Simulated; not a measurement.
# Bi2Sb2O8, r2SCAN: a self-consistent calculation at fixed positions

Program: an electronic-structure code (development build), plane waves with its own PAW datasets. The cell matches entry 1558107 of the Crystallography Open Database, at 0.983 times its volume per atom.

## Input

Lengths are in Å, energies in eV and positions fractional. Keys for the starting density, mixing and convergence are left out.

```yaml
crystal:
  lattice:
    - [-3.84343585, 2.42546537, 5.76902187]
    - [1.57766618, -2.42546537, 5.76902187]
    - [3.84343585, 2.42546537, -5.76902187]
  atoms:
    - { symbol: Bi, position: [0.7625, 0.25, 0.5125] }
    - { symbol: Bi, position: [0.2375, 0.75, 0.4875] }
    - { symbol: Sb, position: [0.0, 0.0, 0.0] }
    - { symbol: Sb, position: [0.5, 0.5, 0.0] }
    - { symbol: O, position: [0.996, 0.276, 0.962] }
    - { symbol: O, position: [0.186, 0.224, 0.72] }
    - { symbol: O, position: [0.004, 0.724, 0.038] }
    - { symbol: O, position: [0.814, 0.776, 0.28] }
    - { symbol: O, position: [0.354, 0.302, 0.532] }
    - { symbol: O, position: [0.73, 0.198, 0.052] }
    - { symbol: O, position: [0.646, 0.698, 0.468] }
    - { symbol: O, position: [0.27, 0.802, 0.948] }
kpoints:
  mp_grid: { grid: [4, 4, 5], shift: [0.5, 0.5, 0.0] }
magnetization:
  spin_polarized: false
scf:
  occupations: { method: methfessel_paxton, width: 0.0144 }
  lower_state_search: "off"
hamiltonian:
  pseudopotentials: { kind: paw }
  xc: r2scan
basis:
  ecutwfc: 500
```

## Result

- Free energy: -42366.2533 eV per cell, -3530.5211 eV per atom (its zero depends on the PAW datasets)
- Energy extrapolated to zero smearing: -42366.2533 eV per cell
- Valence electrons: 108
- k-points at the start of the run: 40
- Spin: not polarised

Electrons near each atom are the smooth valence density's integral over a sphere (radii in Å: Bi 1.40, Sb 1.40, O 0.95). The spheres may overlap, only waves up to 11 Å⁻¹ are summed, and the values aren't ionic charges.

| Atom | Electrons |
|---|---|
| Bi 1 | 12.79 |
| Bi 2 | 12.79 |
| Sb 3 | 13.95 |
| Sb 4 | 13.95 |
| O 5 | 5.83 |
| O 6 | 5.83 |
| O 7 | 5.83 |
| O 8 | 5.83 |
| O 9 | 5.81 |
| O 10 | 5.81 |
| O 11 | 5.81 |
| O 12 | 5.81 |

Long-wave Fourier components of the smooth valence density, as its integral over the cell times exp(-iG·r), in electrons:

| h k l | d, Å | Re | Im |
|---|---|---|---|
| 1 1 -1 | 5.769 | 8.35 | 0.00 |
| 0 1 -1 | 4.472 | -8.56 | 0.00 |
| 1 0 0 | 4.472 | 8.56 | 0.00 |
| 1 -1 0 | 3.584 | 8.78 | 0.00 |
| 0 0 1 | 3.584 | 8.78 | 0.00 |
| 1 1 -2 | 3.239 | 35.2 | 0.00 |
| 2 0 -1 | 3.239 | 35.2 | 0.00 |
| 1 2 -2 | 3.014 | 13.9 | 0.00 |
| 2 1 -1 | 3.014 | -13.9 | 0.00 |
| 2 2 -2 | 2.885 | 19.2 | 0.00 |
| 0 2 -1 | 2.881 | 26.1 | 0.00 |
| 1 1 0 | 2.881 | 26.1 | 0.00 |
| 1 -1 -1 | 2.660 | 13.9 | 0.00 |
| 2 0 -2 | 2.615 | 6.79 | 0.00 |

This state isn't known to be the ground state.
